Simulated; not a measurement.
# Mg3O2, r2SCAN: a self-consistent calculation at fixed positions

Program: an electronic-structure code (development build), plane waves with its own PAW datasets. The cell is a known structure type with other elements put in, then strained and with its atoms displaced. It was generated, and needn't be a real material.

## Input

Lengths are in Å, energies in eV and positions fractional. Keys for the starting density, mixing and convergence are left out.

```yaml
crystal:
  lattice:
    - [1.961808, 3.361641, -0.004127]
    - [-1.913425, 3.333706, 0.002724]
    - [-0.010825, -0.00128, 6.078299]
  atoms:
    - { symbol: Mg, position: [0.017947, 0.997738, 0.013238] }
    - { symbol: O, position: [0.341083, 0.330535, 0.262351] }
    - { symbol: O, position: [0.643246, 0.74943, 0.795502] }
    - { symbol: Mg, position: [0.392316, 0.292848, 0.647121] }
    - { symbol: Mg, position: [0.636642, 0.653166, 0.319341] }
kpoints:
  mp_grid: { grid: [5, 5, 3], shift: [0.0, 0.0, 0.0] }
magnetization:
  spin_polarized: false
scf:
  occupations: { method: fermi_dirac }
  lower_state_search: "off"
hamiltonian:
  pseudopotentials: { kind: paw }
  xc: r2scan
basis:
  ecutwfc: 500
```

## Result

- Free energy: -6917.0677 eV per cell, -1383.4135 eV per atom (its zero depends on the PAW datasets)
- Energy extrapolated to zero smearing: -6917.0533 eV per cell
- Valence electrons: 42
- k-points at the start of the run: 38
- Spin: not polarised

Electrons near each atom are the smooth valence density's integral over a sphere (radii in Å: Mg 1.40, O 0.95). The spheres may overlap, only waves up to 11 Å⁻¹ are summed, and the values aren't ionic charges.

| Atom | Electrons |
|---|---|
| Mg 1 | 8.72 |
| O 2 | 5.58 |
| O 3 | 5.55 |
| Mg 4 | 8.99 |
| Mg 5 | 9.01 |

Long-wave Fourier components of the smooth valence density, as its integral over the cell times exp(-iG·r), in electrons:

| h k l | d, Å | Re | Im |
|---|---|---|---|
| 0 0 1 | 6.078 | 0.86 | -1.90 |
| 1 0 0 | 3.375 | -8.91 | -0.12 |
| 1 1 0 | 3.347 | -3.45 | 0.12 |
| 0 1 0 | 3.333 | -1.11 | -0.34 |
| 0 0 2 | 3.039 | -7.91 | 0.61 |
| 1 0 -1 | 2.955 | 10.4 | 1.96 |
| 1 0 1 | 2.946 | 12.6 | -0.14 |
| 1 1 -1 | 2.933 | 13.1 | -0.28 |
| 1 1 1 | 2.932 | 3.74 | -5.28 |
| 0 1 1 | 2.926 | 12.3 | 7.05 |
| 0 1 -1 | 2.919 | 7.48 | -0.43 |
| 1 0 -2 | 2.262 | 22.1 | -1.11 |
| 1 0 2 | 2.255 | 5.24 | -2.97 |
| 1 1 -2 | 2.251 | 1.00 | 2.05 |

This state isn't known to be the ground state.
